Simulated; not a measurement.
# BaP2O8Zr, PBE: a self-consistent calculation at fixed positions

Program: an electronic-structure code (development build), plane waves with its own PAW datasets. The cell is disordered. It was generated, and needn't be a real material.

## Input

Lengths are in Å, energies in eV and positions fractional. Keys for the starting density, mixing and convergence are left out.

```yaml
crystal:
  lattice:
    - [5.106167, 0.20317, -0.796606]
    - [-0.919672, 6.840151, 0.068558]
    - [-0.730098, -0.74985, 6.002802]
  atoms:
    - { symbol: Ba, position: [0.37307, 0.039092, 0.235733] }
    - { symbol: P, position: [0.562304, 0.305488, 0.811964] }
    - { symbol: P, position: [0.289082, 0.807471, 0.707401] }
    - { symbol: O, position: [0.101388, 0.460993, 0.472977] }
    - { symbol: O, position: [0.872499, 0.258536, 0.148021] }
    - { symbol: Zr, position: [0.605924, 0.569927, 0.443232] }
    - { symbol: O, position: [0.634812, 0.646362, 0.902287] }
    - { symbol: O, position: [0.835932, 0.808573, 0.195764] }
    - { symbol: O, position: [0.019594, 0.190246, 0.53019] }
    - { symbol: O, position: [0.953321, 0.167537, 0.836654] }
    - { symbol: O, position: [0.722724, 0.946506, 0.914986] }
    - { symbol: O, position: [0.885583, 0.934397, 0.600206] }
kpoints:
  mp_grid: { grid: [4, 3, 3], shift: [0.0, 0.5, 0.5] }
magnetization:
  spin_polarized: false
scf:
  occupations: { method: fermi_dirac }
  lower_state_search: "off"
hamiltonian:
  pseudopotentials: { kind: paw }
  xc: pbe
basis:
  ecutwfc: 420
```

## Result

- Free energy: -16159.4887 eV per cell, -1346.6241 eV per atom (its zero depends on the PAW datasets)
- Energy extrapolated to zero smearing: -16159.3298 eV per cell
- Valence electrons: 80
- k-points at the start of the run: 19
- Spin: not polarised

Electrons near each atom are the smooth valence density's integral over a sphere (radii in Å: Ba 1.40, P 1.39, O 0.95, Zr 1.40). The spheres may overlap, only waves up to 11 Å⁻¹ are summed, and the values aren't ionic charges.

| Atom | Electrons |
|---|---|
| Ba 1 | 7.30 |
| P 2 | 3.85 |
| P 3 | 3.92 |
| O 4 | 5.31 |
| O 5 | 5.29 |
| Zr 6 | 9.49 |
| O 7 | 5.31 |
| O 8 | 5.29 |
| O 9 | 5.23 |
| O 10 | 5.23 |
| O 11 | 5.25 |
| O 12 | 5.31 |

Long-wave Fourier components of the smooth valence density, as the integral over the cell of the density times exp(-iG·r), in electrons:

| h k l | d, Å | Re | Im |
|---|---|---|---|
| 0 1 0 | 6.815 | 6.77 | -0.89 |
| 0 0 1 | 5.811 | -5.80 | 1.09 |
| 1 0 0 | 4.933 | 5.95 | 17.9 |
| 0 1 -1 | 4.730 | 9.61 | -2.10 |
| 1 0 -1 | 4.440 | -3.67 | 7.50 |
| 1 -1 0 | 4.259 | 14.2 | 13.2 |
| 0 1 1 | 4.167 | 9.22 | 2.64 |
| 1 1 0 | 3.776 | 1.90 | -10.6 |
| 1 -1 -1 | 3.748 | 3.55 | -4.38 |
| 1 1 -1 | 3.693 | 0.39 | -6.88 |
| 0 2 0 | 3.408 | 0.48 | -3.74 |
| 1 0 1 | 3.321 | -6.28 | 9.38 |
| 1 -1 1 | 3.190 | -11.1 | 3.51 |
| 0 2 -1 | 3.118 | -10.4 | 1.41 |

This state isn't known to be the ground state.
